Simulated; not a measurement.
# Mo2Ta2N2, a composed functional: a self-consistent calculation at fixed positions

Program: an electronic-structure code (development build), plane waves with its own PAW datasets. The cell is strained, with displaced atoms. It was generated, and needn't be a real material.

## Input

Lengths are in Å, energies in eV and positions fractional. Keys for the starting density, mixing and convergence are left out.

```yaml
crystal:
  lattice:
    - [3.01593, -0.075763, 0.016113]
    - [-0.075763, 3.036149, -0.006751]
    - [0.040791, -0.01709, 7.443687]
  atoms:
    - { symbol: Mo, position: [0.010774, 0.492069, 0.906338], spin: 2.0 }
    - { symbol: Mo, position: [0.495124, 0.014267, 0.105859], spin: 2.0 }
    - { symbol: Ta, position: [0.992662, 0.489862, 0.326979], spin: 0.0 }
    - { symbol: Ta, position: [0.499506, 0.005805, 0.670995], spin: 0.0 }
    - { symbol: "N", position: [0.994949, 0.523745, 0.616666], spin: 0.0 }
    - { symbol: "N", position: [0.517968, 0.975614, 0.395653], spin: 0.0 }
kpoints:
  mp_grid: { grid: [4, 4, 1], shift: [0, 0, 0] }
magnetization:
  spin_polarized: true
scf:
  occupations: { method: fermi_dirac }
hamiltonian:
  pseudopotentials: { kind: paw }
  xc: { exchange: pbe, correlation: pbe, exx: { coeff: 0.075 } }
basis:
  ecutwfc: 420
```

## Result

The hybrid ran on the mesh above. Its free energy and density were then corrected to a 6×6×3 mesh, by adding the change that a PBE run showed between the two meshes.

- Free energy: -30547.5768 eV per cell, -5091.2628 eV per atom (its zero depends on the PAW datasets)
- Valence electrons: 64
- k-points at the start of the run: 10
- Spin: collinear, with every site's spin moment under 0.01 μB

Electrons near each atom are the smooth valence density's integral over a sphere (radii in Å: Mo 1.40, Ta 1.40, N 1.02). The spheres may overlap, only waves up to 11 Å⁻¹ are summed, and the values aren't ionic charges.

| Atom | Electrons |
|---|---|
| Mo 1 | 13.27 |
| Mo 2 | 13.36 |
| Ta 3 | 11.80 |
| Ta 4 | 11.83 |
| N 5 | 5.20 |
| N 6 | 5.21 |

Long-wave Fourier components of the smooth valence density, as its integral over the cell times exp(-iG·r), in electrons:

| h k l | d, Å | Re | Im |
|---|---|---|---|
| 0 0 1 | 7.443 | 2.50 | -0.57 |
| 0 0 2 | 3.722 | -1.82 | -0.69 |
| 0 1 0 | 3.033 | -0.01 | -0.74 |
| 1 0 0 | 3.013 | -0.01 | 0.02 |
| 0 1 -1 | 2.813 | -0.19 | 0.43 |
| 0 1 1 | 2.805 | -0.94 | -3.05 |
| 1 0 1 | 2.803 | 1.08 | 0.70 |
| 1 0 -1 | 2.783 | -0.04 | -2.86 |
| 0 0 3 | 2.481 | 8.88 | 0.32 |
| 0 1 -2 | 2.356 | -0.19 | 13.5 |
| 1 0 2 | 2.354 | 0.09 | 13.0 |
| 0 1 2 | 2.346 | -0.45 | -13.0 |
| 1 0 -2 | 2.330 | 0.53 | -13.2 |
| 1 -1 0 | 2.193 | -23.2 | 0.10 |

This state isn't known to be the ground state.
